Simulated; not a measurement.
# GeAg2S4Ba, PBE: a self-consistent calculation at fixed positions

Program: an electronic-structure code (development build), plane waves with its own PAW datasets. The cell is strained, with displaced atoms. It was generated, and needn't be a real material.

## Input

Lengths are in Å, energies in eV and positions fractional. Keys for the starting density, mixing and convergence are left out.

```yaml
crystal:
  lattice:
    - [-3.443932, 3.438115, 4.040736]
    - [3.44083, -3.444321, 4.043379]
    - [3.446248, 3.446638, -4.046021]
  atoms:
    - { symbol: Ge, position: [0.523738, 0.513461, 0.032151] }
    - { symbol: Ag, position: [0.744158, 0.237881, 0.495568] }
    - { symbol: Ag, position: [0.2489, 0.737963, 0.509288] }
    - { symbol: S, position: [0.52183, 0.526124, 0.367296] }
    - { symbol: S, position: [0.457125, 0.849107, 0.996422] }
    - { symbol: S, position: [0.17629, 0.172563, 0.635144] }
    - { symbol: S, position: [0.836833, 0.475267, 0.020394] }
    - { symbol: Ba, position: [0.006909, 0.997734, 0.997243] }
kpoints:
  mp_grid: { grid: [4, 4, 4], shift: [0.0, 0.0, 0.5] }
magnetization:
  spin_polarized: false
scf:
  occupations: { method: fermi_dirac }
  lower_state_search: "off"
hamiltonian:
  pseudopotentials: { kind: paw }
  xc: pbe
basis:
  ecutwfc: 420
```

## Result

- Free energy: -29039.6678 eV per cell, -3629.9585 eV per atom (its zero depends on the PAW datasets)
- Energy extrapolated to zero smearing: -29039.6676 eV per cell
- Valence electrons: 86
- k-points at the start of the run: 32
- Spin: not polarised

Electrons near each atom are the smooth valence density's integral over a sphere (radii in Å: Ge 1.40, Ag 1.40, S 1.32, Ba 1.40). The spheres may overlap, only waves up to 11 Å⁻¹ are summed, and the values aren't ionic charges.

| Atom | Electrons |
|---|---|
| Ge 1 | 13.59 |
| Ag 2 | 17.93 |
| Ag 3 | 17.99 |
| S 4 | 5.49 |
| S 5 | 5.37 |
| S 6 | 5.33 |
| S 7 | 5.51 |
| Ba 8 | 7.32 |

Long-wave Fourier components of the smooth valence density, as the integral over the cell of the density times exp(-iG·r), in electrons:

| h k l | d, Å | Re | Im |
|---|---|---|---|
| 0 1 -1 | 5.245 | -7.55 | -1.68 |
| 1 0 -1 | 5.245 | -10.8 | -0.60 |
| 0 1 0 | 5.241 | -9.58 | 0.79 |
| 1 0 0 | 5.237 | -10.3 | 0.66 |
| 0 0 1 | 4.871 | -11.4 | -2.16 |
| 1 -1 0 | 4.867 | -11.5 | 0.02 |
| 1 1 -1 | 4.042 | -18.4 | -4.00 |
| 1 -1 -1 | 3.443 | 33.3 | -0.70 |
| 1 -1 1 | 3.442 | 32.5 | -4.97 |
| 1 1 -2 | 3.113 | 38.8 | -4.58 |
| 0 2 -1 | 3.111 | 38.8 | 13.9 |
| 2 0 -1 | 3.109 | 38.1 | 9.16 |
| 1 1 0 | 3.108 | 37.9 | -8.18 |
| 1 0 -2 | 2.880 | -3.21 | 3.15 |

This state isn't known to be the ground state.
